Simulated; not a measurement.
# SbTm, PBE: a self-consistent calculation at fixed positions

Program: an electronic-structure code (development build), plane waves with its own PAW datasets. The cell is strained, with displaced atoms. It was generated, and needn't be a real material.

## Input

Lengths are in Å, energies in eV and positions fractional. Keys for the starting density, mixing and convergence are left out.

```yaml
crystal:
  lattice:
    - [0.001145, 3.118737, 3.044007]
    - [3.106713, -0.003944, 3.049096]
    - [3.108504, 3.125617, -0.005735]
  atoms:
    - { symbol: Sb, position: [0.944988, 0.031161, 0.997094] }
    - { symbol: Tm, position: [0.494318, 0.506217, 0.460179] }
kpoints:
  mp_grid: { grid: [5, 5, 5], shift: [0.5, 0.5, 0.5] }
magnetization:
  spin_polarized: false
scf:
  occupations: { method: fermi_dirac }
  lower_state_search: "off"
hamiltonian:
  pseudopotentials: { kind: paw }
  xc: pbe
basis:
  ecutwfc: 420
```

## Result

- Free energy: -19397.5976 eV per cell, -9698.7988 eV per atom (its zero depends on the PAW datasets)
- Energy extrapolated to zero smearing: -19397.4032 eV per cell
- Valence electrons: 38
- k-points at the start of the run: 63
- Spin: not polarised

Electrons near each atom are the smooth valence density's integral over a sphere (radii in Å: Sb 1.40, Tm 1.40). The spheres may overlap, only waves up to 11 Å⁻¹ are summed, and the values aren't ionic charges.

| Atom | Electrons |
|---|---|
| Sb 1 | 13.27 |
| Tm 2 | 20.86 |

Long-wave Fourier components of the smooth valence density, as its integral over the cell times exp(-iG·r), in electrons:

| h k l | d, Å | Re | Im |
|---|---|---|---|
| 0 0 1 | 3.577 | -6.48 | -4.09 |
| 0 1 0 | 3.574 | -7.20 | -1.32 |
| 1 1 1 | 3.568 | -6.64 | -2.50 |
| 1 0 0 | 3.567 | -7.61 | 2.86 |
| 1 0 1 | 3.124 | 24.0 | 7.82 |
| 0 1 1 | 3.107 | 24.7 | 1.73 |
| 1 1 0 | 3.049 | 24.8 | 1.30 |
| 1 1 2 | 2.204 | 17.6 | 7.28 |
| 1 -1 0 | 2.202 | 18.3 | 4.31 |
| 0 1 -1 | 2.186 | 18.4 | -4.98 |
| 2 1 1 | 2.178 | 17.7 | 6.67 |
| 1 0 -1 | 2.177 | 18.4 | -0.61 |
| 1 2 1 | 2.176 | 18.7 | 2.42 |
| 1 0 2 | 1.881 | -4.43 | -3.62 |

This state isn't known to be the ground state.
